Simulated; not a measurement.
# P2Na2As4K4, BLYP: a self-consistent calculation at fixed positions

Program: an electronic-structure code (development build), plane waves with its own PAW datasets. The cell is a known structure type with other elements put in, then strained and with its atoms displaced. It was generated, and needn't be a real material.

## Input

Lengths are in Å, energies in eV and positions fractional. Keys for the starting density, mixing and convergence are left out.

```yaml
crystal:
  lattice:
    - [0.102159, 0.102061, 6.486028]
    - [6.705012, -0.048015, 0.104638]
    - [3.248624, 7.145442, -3.075735]
  atoms:
    - { symbol: P, position: [0.747309, 0.503424, 0.999396] }
    - { symbol: P, position: [0.250853, 0.498928, 0.007563] }
    - { symbol: Na, position: [0.248137, 0.998902, 0.995401] }
    - { symbol: Na, position: [0.75626, 0.993404, 0.998908] }
    - { symbol: As, position: [0.590679, 0.599329, 0.182031] }
    - { symbol: As, position: [0.399591, 0.393466, 0.811696] }
    - { symbol: As, position: [0.915844, 0.791913, 0.816211] }
    - { symbol: As, position: [0.097232, 0.198627, 0.198804] }
    - { symbol: K, position: [0.826304, 0.41774, 0.646724] }
    - { symbol: K, position: [0.170598, 0.5825, 0.3428] }
    - { symbol: K, position: [0.671717, 0.068525, 0.348104] }
    - { symbol: K, position: [0.327828, 0.932165, 0.651994] }
kpoints:
  mp_grid: { grid: [3, 3, 3], shift: [0.0, 0.5, 0.0] }
magnetization:
  spin_polarized: false
scf:
  occupations: { method: fermi_dirac }
  lower_state_search: "off"
hamiltonian:
  pseudopotentials: { kind: paw }
  xc: blyp
basis:
  ecutwfc: 420
```

## Result

- Free energy: -30142.0845 eV per cell, -2511.8404 eV per atom (its zero depends on the PAW datasets)
- Energy extrapolated to zero smearing: -30142.0358 eV per cell
- Valence electrons: 124
- k-points at the start of the run: 14
- Spin: not polarised

Electrons near each atom are the smooth valence density's integral over a sphere (radii in Å: P 1.39, Na 1.40, As 1.40, K 1.40). The spheres may overlap, only waves up to 11 Å⁻¹ are summed, and the values aren't ionic charges.

| Atom | Electrons |
|---|---|
| P 1 | 4.44 |
| P 2 | 4.47 |
| Na 3 | 8.38 |
| Na 4 | 8.38 |
| As 5 | 14.18 |
| As 6 | 14.08 |
| As 7 | 14.11 |
| As 8 | 14.06 |
| K 9 | 7.85 |
| K 10 | 7.87 |
| K 11 | 7.86 |
| K 12 | 7.87 |

Long-wave Fourier components of the smooth valence density, as its integral over the cell times exp(-iG·r), in electrons:

| h k l | d, Å | Re | Im |
|---|---|---|---|
| 0 0 1 | 7.217 | 28.0 | -0.43 |
| 0 1 0 | 6.114 | -4.68 | 0.14 |
| 0 1 1 | 6.044 | -5.83 | 1.99 |
| 1 0 0 | 5.984 | 0.80 | -1.59 |
| 1 0 -1 | 5.843 | -0.68 | -0.25 |
| 1 1 0 | 4.735 | 0.76 | 0.51 |
| 1 -1 -1 | 4.587 | 1.22 | 0.02 |
| 1 1 1 | 3.982 | -20.4 | 0.50 |
| 0 1 -1 | 3.937 | 11.4 | 1.75 |
| 1 1 -1 | 3.936 | 22.4 | 1.70 |
| 1 -1 0 | 3.930 | 22.1 | -1.27 |
| 1 0 1 | 3.924 | 0.18 | 0.15 |
| 0 1 2 | 3.881 | 11.5 | 3.75 |
| 1 -1 -2 | 3.814 | -20.3 | -0.56 |

This state isn't known to be the ground state.
